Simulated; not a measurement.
# ErS2Rb, PBE: a self-consistent calculation at fixed positions

Program: an electronic-structure code (development build), plane waves with its own PAW datasets. The cell is a known structure type with other elements put in, then strained and with its atoms displaced. It was generated, and needn't be a real material.

## Input

Lengths are in Å, energies in eV and positions fractional. Keys for the starting density, mixing and convergence are left out.

```yaml
crystal:
  lattice:
    - [4.045765, -0.014219, 0.054953]
    - [-2.035196, 3.594987, -0.101015]
    - [-1.929217, 1.051989, 7.161833]
  atoms:
    - { symbol: Er, position: [0.537659, 0.482962, 0.524181] }
    - { symbol: S, position: [0.177639, 0.72599, 0.693045] }
    - { symbol: S, position: [0.788289, 0.274297, 0.295671] }
    - { symbol: Rb, position: [0.000856, 0.962064, 0.018304] }
kpoints:
  mp_grid: { grid: [5, 5, 3], shift: [0.0, 0.0, 0.5] }
magnetization:
  spin_polarized: false
scf:
  occupations: { method: fermi_dirac }
  lower_state_search: "off"
hamiltonian:
  pseudopotentials: { kind: paw }
  xc: pbe
basis:
  ecutwfc: 420
```

## Result

- Free energy: -17163.4660 eV per cell, -4290.8665 eV per atom (its zero depends on the PAW datasets)
- Energy extrapolated to zero smearing: -17163.1782 eV per cell
- Valence electrons: 43
- k-points at the start of the run: 38
- Spin: not polarised

Electrons near each atom are the smooth valence density's integral over a sphere (radii in Å: Er 1.40, S 1.32, Rb 1.40). The spheres may overlap, only waves up to 11 Å⁻¹ are summed, and the values aren't ionic charges.

| Atom | Electrons |
|---|---|
| Er 1 | 20.03 |
| S 2 | 5.46 |
| S 3 | 5.33 |
| Rb 4 | 7.52 |

Long-wave Fourier components of the smooth valence density, as its integral over the cell times exp(-iG·r), in electrons:

| h k l | d, Å | Re | Im |
|---|---|---|---|
| 0 0 1 | 7.207 | -15.6 | 2.00 |
| 0 0 2 | 3.604 | 14.7 | -6.39 |
| 0 1 0 | 3.561 | -12.0 | -0.50 |
| 1 0 0 | 3.470 | -8.03 | 3.92 |
| 1 -1 -1 | 3.462 | -9.69 | 2.46 |
| 1 -1 0 | 3.402 | 13.0 | -7.15 |
| 0 1 1 | 3.362 | 14.5 | -0.31 |
| 1 0 -1 | 3.338 | 13.8 | -1.28 |
| 0 1 -1 | 3.046 | 23.7 | 5.02 |
| 1 0 1 | 2.950 | 21.4 | -5.29 |
| 1 -1 -2 | 2.899 | 22.7 | -0.46 |
| 1 -1 1 | 2.796 | -6.32 | 5.63 |
| 1 0 -2 | 2.723 | -8.72 | -0.03 |
| 0 1 2 | 2.706 | -6.52 | 2.90 |

This state isn't known to be the ground state.
